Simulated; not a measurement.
# CoCa7S8, PBE +U: a self-consistent calculation at fixed positions

Program: an electronic-structure code (development build), plane waves with its own PAW datasets. The cell is a crystal's, with a point defect. It was generated, and needn't be a real material.

## Input

Lengths are in Å, energies in eV and positions fractional. Keys for the starting density, mixing and convergence are left out.

```yaml
crystal:
  lattice:
    - [0.0, 5.73995579, 5.73995579]
    - [5.73995579, 0.0, 5.73995579]
    - [5.73995579, 5.73995579, 0.0]
  atoms:
    - { symbol: Co, position: [0.0, 0.0, 0.0], spin: 5.0 }
    - { symbol: Ca, position: [0.0, 0.0, 0.5] }
    - { symbol: Ca, position: [0.0, 0.5, 0.0] }
    - { symbol: Ca, position: [0.0, 0.5, 0.5] }
    - { symbol: Ca, position: [0.5, 0.0, 0.0] }
    - { symbol: Ca, position: [0.5, 0.0, 0.5] }
    - { symbol: Ca, position: [0.5, 0.5, 0.0] }
    - { symbol: Ca, position: [0.5, 0.5, 0.5] }
    - { symbol: S, position: [0.25, 0.25, 0.25] }
    - { symbol: S, position: [0.24732188, 0.24732188, 0.75267812] }
    - { symbol: S, position: [0.24732188, 0.75267812, 0.24732188] }
    - { symbol: S, position: [0.24732188, 0.75267812, 0.75267812] }
    - { symbol: S, position: [0.75267812, 0.24732188, 0.24732188] }
    - { symbol: S, position: [0.75267812, 0.24732188, 0.75267812] }
    - { symbol: S, position: [0.75267812, 0.75267812, 0.24732188] }
    - { symbol: S, position: [0.75, 0.75, 0.75] }
kpoints:
  mp_grid: { grid: [3, 3, 3], shift: [0.0, 0.0, 0.0] }
magnetization:
  spin_polarized: true
scf:
  occupations: { method: fermi_dirac, width: 0.0576 }
hamiltonian:
  pseudopotentials: { kind: paw }
  xc: pbe
  hubbard:
    projectors: all-electron-ortho-atomic
    sites: [{ species: Co, l: d, u_eff: 2.91 }]
basis:
  ecutwfc: 420
total_charge: 2
```

## Result

- Free energy: -25099.7241 eV per cell, -1568.7328 eV per atom (its zero depends on the PAW datasets)
- Energy extrapolated to zero smearing: -25099.6739 eV per cell
- Valence electrons: 133
- k-points at the start of the run: 14 (the crystal's symmetry wasn't imposed)
- Spin: collinear
- Total spin moment of the cell: about 2.4 μB

Electrons near each atom are the smooth valence density's integral over a sphere (radii in Å: Co 1.39, Ca 1.40, S 1.32). The spheres may overlap, only waves up to 11 Å⁻¹ are summed, and the values aren't ionic charges. The spin moments are the program's own, from other spheres that don't overlap.

| Atom | Electrons | Spin moment, μB |
|---|---|---|
| Co 1 | 15.51 | 2.66 |
| Ca 2 | 8.40 | 0.00 |
| Ca 3 | 8.40 | 0.00 |
| Ca 4 | 8.40 | 0.00 |
| Ca 5 | 8.40 | 0.00 |
| Ca 6 | 8.40 | 0.00 |
| Ca 7 | 8.40 | 0.00 |
| Ca 8 | 8.34 | 0.01 |
| S 9 | 5.29 | 0.00 |
| S 10 | 5.23 | -0.05 |
| S 11 | 5.23 | -0.05 |
| S 12 | 5.23 | -0.05 |
| S 13 | 5.23 | -0.05 |
| S 14 | 5.23 | -0.05 |
| S 15 | 5.23 | -0.05 |
| S 16 | 5.29 | 0.00 |

Eigenvalues of the Hubbard occupation matrices (spin up; spin down):

- Co 1 3d: 0.99 0.99 1.00 1.00 1.00; 0.03 0.15 0.15 0.99 0.99

Long-wave Fourier components of the smooth valence density, as its integral over the cell times exp(-iG·r), in electrons:

| h k l | d, Å | Re | Im |
|---|---|---|---|
| 0 0 1 | 6.628 | 7.69 | 0.00 |
| 0 1 0 | 6.628 | 7.69 | 0.00 |
| 1 0 0 | 6.628 | 7.69 | 0.00 |
| 1 1 1 | 6.628 | 7.69 | 0.00 |
| 0 1 1 | 5.740 | 7.05 | 0.00 |
| 1 0 1 | 5.740 | 7.05 | 0.00 |
| 1 1 0 | 5.740 | 7.05 | 0.00 |
| 0 1 -1 | 4.059 | 7.05 | 0.00 |
| 1 0 -1 | 4.059 | 7.03 | 0.00 |
| 1 1 2 | 4.059 | 7.03 | 0.00 |
| 1 2 1 | 4.059 | 7.05 | 0.00 |
| 1 -1 0 | 4.059 | 7.05 | 0.00 |
| 2 1 1 | 4.059 | 7.03 | 0.00 |
| 0 1 2 | 3.461 | 6.82 | 0.00 |

This state isn't known to be the ground state.
